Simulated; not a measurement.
# Rh4Tm2, a composed functional: a self-consistent calculation at fixed positions

Program: an electronic-structure code (development build), plane waves with its own PAW datasets. The cell is strained, with displaced atoms. It was generated, and needn't be a real material.

## Input

Lengths are in Å, energies in eV and positions fractional. Keys for the starting density, mixing and convergence are left out.

```yaml
crystal:
  lattice:
    - [-0.127895, 3.747334, 3.722155]
    - [3.560019, -0.019479, 3.613739]
    - [3.623777, 3.702675, -0.083236]
  atoms:
    - { symbol: Rh, position: [0.615046, 0.627845, 0.62995] }
    - { symbol: Rh, position: [0.136744, 0.609234, 0.631167] }
    - { symbol: Rh, position: [0.612503, 0.622474, 0.132915] }
    - { symbol: Rh, position: [0.618787, 0.125497, 0.627641] }
    - { symbol: Tm, position: [0.018837, 0.997323, 0.994317] }
    - { symbol: Tm, position: [0.244264, 0.234643, 0.268708] }
kpoints:
  mp_grid: { grid: [4, 4, 4], shift: [0.5, 0.0, 0.0] }
magnetization:
  spin_polarized: false
scf:
  occupations: { method: fermi_dirac }
  lower_state_search: "off"
hamiltonian:
  pseudopotentials: { kind: paw }
  xc: { exchange: pbe, correlation: pbe }
basis:
  ecutwfc: 420
```

## Result

- Free energy: -51437.5516 eV per cell, -8572.9253 eV per atom (its zero depends on the PAW datasets)
- Energy extrapolated to zero smearing: -51437.1071 eV per cell
- Valence electrons: 114
- k-points at the start of the run: 32
- Spin: not polarised

Electrons near each atom are the smooth valence density's integral over a sphere (radii in Å: Rh 1.40, Tm 1.40). The spheres may overlap, only waves up to 11 Å⁻¹ are summed, and the values aren't ionic charges.

| Atom | Electrons |
|---|---|
| Rh 1 | 16.53 |
| Rh 2 | 16.50 |
| Rh 3 | 16.48 |
| Rh 4 | 16.54 |
| Tm 5 | 21.01 |
| Tm 6 | 21.02 |

Long-wave Fourier components of the smooth valence density, as its integral over the cell times exp(-iG·r), in electrons:

| h k l | d, Å | Re | Im |
|---|---|---|---|
| 1 0 0 | 4.380 | -2.24 | -4.30 |
| 0 0 1 | 4.311 | -2.20 | 1.50 |
| 0 1 0 | 4.211 | 0.58 | -0.27 |
| 1 1 1 | 4.181 | -0.26 | -1.86 |
| 1 0 1 | 3.734 | 1.72 | -0.06 |
| 1 1 0 | 3.706 | 1.03 | -4.04 |
| 0 1 1 | 3.652 | 0.78 | 1.30 |
| 1 0 -1 | 2.671 | 28.8 | 0.53 |
| 2 1 1 | 2.638 | 28.7 | -0.10 |
| 1 -1 0 | 2.634 | 28.8 | -0.24 |
| 0 1 -1 | 2.622 | 28.4 | 3.47 |
| 1 1 2 | 2.589 | 28.5 | -2.15 |
| 1 2 1 | 2.536 | 28.0 | 2.10 |
| 2 1 0 | 2.273 | 20.8 | 22.1 |

This state isn't known to be the ground state.
